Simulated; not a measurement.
# Ge2HgAu4, r2SCAN: a self-consistent calculation at fixed positions

Program: an electronic-structure code (development build), plane waves with its own PAW datasets. The cell is a known structure type with other elements put in, at an estimated volume, with no exact symmetry. It was generated, and needn't be a real material.

## Input

Lengths are in Å, energies in eV and positions fractional. Keys for the starting density, mixing and convergence are left out.

```yaml
crystal:
  lattice:
    - [0.07764441, 5.40383727, 0.12476673]
    - [5.6511146, 0.07764441, -0.08579723]
    - [2.95016367, 2.61599422, -5.51738268]
  atoms:
    - { symbol: Ge, position: [0.740748, 0.244468, 0.507964] }
    - { symbol: Hg, position: [0.000694, 0.023187, 0.996304] }
    - { symbol: Au, position: [0.373931, 0.425942, 0.723978] }
    - { symbol: Au, position: [0.598631, 0.103155, 0.25632] }
    - { symbol: Au, position: [0.914185, 0.862904, 0.7384] }
    - { symbol: Au, position: [0.119512, 0.631794, 0.270757] }
    - { symbol: Ge, position: [0.510954, 0.49706, 0.00712] }
kpoints:
  mp_grid: { grid: [4, 4, 3], shift: [0.0, 0.0, 0.0] }
magnetization:
  spin_polarized: false
scf:
  occupations: { method: fermi_dirac }
  lower_state_search: "off"
hamiltonian:
  pseudopotentials: { kind: paw }
  xc: r2scan
basis:
  ecutwfc: 500
```

## Result

- Free energy: -75083.7786 eV per cell, -10726.2541 eV per atom (its zero depends on the PAW datasets)
- Energy extrapolated to zero smearing: -75083.7282 eV per cell
- Valence electrons: 124
- k-points at the start of the run: 26
- Spin: not polarised

Electrons near each atom are the smooth valence density's integral over a sphere (radii in Å: Ge 1.40, Hg 1.40, Au 1.40). The spheres may overlap, only waves up to 11 Å⁻¹ are summed, and the values aren't ionic charges.

| Atom | Electrons |
|---|---|
| Ge 1 | 13.01 |
| Hg 2 | 19.06 |
| Au 3 | 17.94 |
| Au 4 | 18.07 |
| Au 5 | 17.97 |
| Au 6 | 17.97 |
| Ge 7 | 13.16 |

Long-wave Fourier components of the smooth valence density, as its integral over the cell times exp(-iG·r), in electrons:

| h k l | d, Å | Re | Im |
|---|---|---|---|
| 0 0 1 | 5.530 | 10.6 | 0.36 |
| 0 1 1 | 5.095 | 4.31 | 3.72 |
| 0 1 0 | 4.966 | 2.99 | -7.55 |
| 1 0 0 | 4.942 | 5.16 | 7.88 |
| 1 0 1 | 4.765 | 5.99 | -4.00 |
| 1 1 1 | 3.960 | 14.5 | 1.83 |
| 1 -1 0 | 3.846 | 13.3 | -0.55 |
| 1 -1 -1 | 3.242 | 33.8 | -46.7 |
| 1 1 0 | 3.238 | 35.4 | 47.0 |
| 1 1 2 | 3.202 | 32.2 | -51.5 |
| 0 1 2 | 3.133 | 1.07 | -14.6 |
| 1 0 -1 | 3.112 | 2.89 | -11.0 |
| 1 -1 1 | 3.080 | 30.0 | 46.8 |
| 0 1 -1 | 3.043 | 6.08 | 10.4 |

This state isn't known to be the ground state.
